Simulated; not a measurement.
# Na4Mg2In2, r2SCAN: a self-consistent calculation at fixed positions

Program: an electronic-structure code (development build), plane waves with its own PAW datasets. The cell is a known structure type with other elements put in, then strained and with its atoms displaced. It was generated, and needn't be a real material.

## Input

Lengths are in Å, energies in eV and positions fractional. Keys for the starting density, mixing and convergence are left out.

```yaml
crystal:
  lattice:
    - [4.965553, -0.019419, 0.067978]
    - [-2.499593, 4.414944, -0.101937]
    - [0.135304, -0.156166, 10.300548]
  atoms:
    - { symbol: Na, position: [0.36567, 0.675647, 0.597871] }
    - { symbol: Na, position: [0.700021, 0.262727, 0.064356] }
    - { symbol: Na, position: [0.183036, 0.602877, 0.890245] }
    - { symbol: Na, position: [0.586813, 0.292504, 0.380974] }
    - { symbol: Mg, position: [0.017436, 0.021053, 0.271608] }
    - { symbol: Mg, position: [0.02432, 0.956099, 0.722522] }
    - { symbol: In, position: [0.438034, 0.731218, 0.262649] }
    - { symbol: In, position: [0.631091, 0.344046, 0.780726] }
kpoints:
  mp_grid: { grid: [4, 4, 2], shift: [0.0, 0.5, 0.0] }
magnetization:
  spin_polarized: false
scf:
  occupations: { method: gaussian, width: 0.0397 }
  lower_state_search: "off"
hamiltonian:
  pseudopotentials: { kind: paw }
  xc: r2scan
basis:
  ecutwfc: 500
```

## Result

- Free energy: -21029.6006 eV per cell, -2628.7001 eV per atom (its zero depends on the PAW datasets)
- Energy extrapolated to zero smearing: -21029.5975 eV per cell
- Valence electrons: 82
- k-points at the start of the run: 16
- Spin: not polarised

Electrons near each atom are the smooth valence density's integral over a sphere (radii in Å: Na 1.40, Mg 1.40, In 1.40). The spheres may overlap, only waves up to 11 Å⁻¹ are summed, and the values aren't ionic charges.

| Atom | Electrons |
|---|---|
| Na 1 | 8.27 |
| Na 2 | 8.27 |
| Na 3 | 8.37 |
| Na 4 | 8.37 |
| Mg 5 | 8.94 |
| Mg 6 | 8.90 |
| In 7 | 11.56 |
| In 8 | 11.56 |

Long-wave Fourier components of the smooth valence density, as its integral over the cell times exp(-iG·r), in electrons:

| h k l | d, Å | Re | Im |
|---|---|---|---|
| 0 0 1 | 10.294 | -0.34 | 0.97 |
| 0 0 2 | 5.147 | -26.7 | 7.58 |
| 0 1 0 | 4.404 | -2.71 | -0.75 |
| 1 -1 0 | 4.338 | -7.68 | -2.82 |
| 1 0 0 | 4.311 | -10.3 | -0.04 |
| 0 1 -1 | 4.094 | -3.84 | 2.49 |
| 1 -1 1 | 4.053 | -0.56 | -4.23 |
| 0 1 1 | 4.005 | -4.72 | -14.4 |
| 1 0 1 | 3.988 | 8.68 | 11.4 |
| 1 0 -1 | 3.965 | 3.00 | -1.68 |
| 1 -1 -1 | 3.944 | -19.2 | -0.20 |
| 0 0 3 | 3.431 | 9.36 | 2.35 |
| 0 1 -2 | 3.397 | -16.8 | 1.11 |
| 1 -1 2 | 3.381 | -7.85 | 0.60 |

This state isn't known to be the ground state.
